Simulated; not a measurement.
# RhLiOs2, revPBE: a self-consistent calculation at fixed positions

Program: an electronic-structure code (development build), plane waves with its own PAW datasets. The cell is a known structure type with other elements put in, then strained and with its atoms displaced. It was generated, and needn't be a real material.

## Input

Lengths are in Å, energies in eV and positions fractional. Keys for the starting density, mixing and convergence are left out.

```yaml
crystal:
  lattice:
    - [3.382078, -0.016707, 0.024059]
    - [-1.705508, 2.952681, 0.018121]
    - [-1.657888, 1.044746, 5.390668]
  atoms:
    - { symbol: Rh, position: [0.015596, 0.935022, 0.003323] }
    - { symbol: Li, position: [0.515122, 0.501068, 0.494701] }
    - { symbol: Os, position: [0.379514, 0.781559, 0.72237] }
    - { symbol: Os, position: [0.701004, 0.240222, 0.210696] }
kpoints:
  mp_grid: { grid: [6, 6, 4], shift: [0.0, 0.0, 0.0] }
magnetization:
  spin_polarized: false
scf:
  occupations: { method: tetrahedron }
  lower_state_search: "off"
hamiltonian:
  pseudopotentials: { kind: paw }
  xc: revpbe
basis:
  ecutwfc: 420
```

## Result

- Free energy: -29392.8525 eV per cell, -7348.2131 eV per atom (its zero depends on the PAW datasets)
- Valence electrons: 52
- k-points at the start of the run: 76
- Spin: not polarised

Electrons near each atom are the smooth valence density's integral over a sphere (radii in Å: Rh 1.40, Li 1.40, Os 1.40). The spheres may overlap, only waves up to 11 Å⁻¹ are summed, and the values aren't ionic charges.

| Atom | Electrons |
|---|---|
| Rh 1 | 17.67 |
| Li 2 | 4.30 |
| Os 3 | 15.05 |
| Os 4 | 15.51 |

Long-wave Fourier components of the smooth valence density, as its integral over the cell times exp(-iG·r), in electrons:

| h k l | d, Å | Re | Im |
|---|---|---|---|
| 0 0 1 | 5.391 | 12.9 | -0.15 |
| 1 -1 -1 | 2.897 | 13.5 | -7.19 |
| 0 1 0 | 2.886 | 9.85 | 3.93 |
| 1 0 0 | 2.885 | -0.65 | 1.49 |
| 0 1 1 | 2.785 | -5.31 | 1.49 |
| 1 -1 0 | 2.769 | -4.40 | -2.23 |
| 1 0 -1 | 2.727 | -1.12 | 5.42 |
| 0 0 2 | 2.696 | -3.17 | -6.90 |
| 1 0 1 | 2.393 | 21.4 | -1.64 |
| 1 -1 -2 | 2.378 | 19.6 | -11.2 |
| 0 1 -1 | 2.357 | 22.0 | -0.24 |
| 0 1 2 | 2.200 | 3.16 | 1.78 |
| 1 -1 1 | 2.180 | -0.56 | -3.87 |
| 1 0 -2 | 2.143 | 10.0 | -3.53 |

This state isn't known to be the ground state.
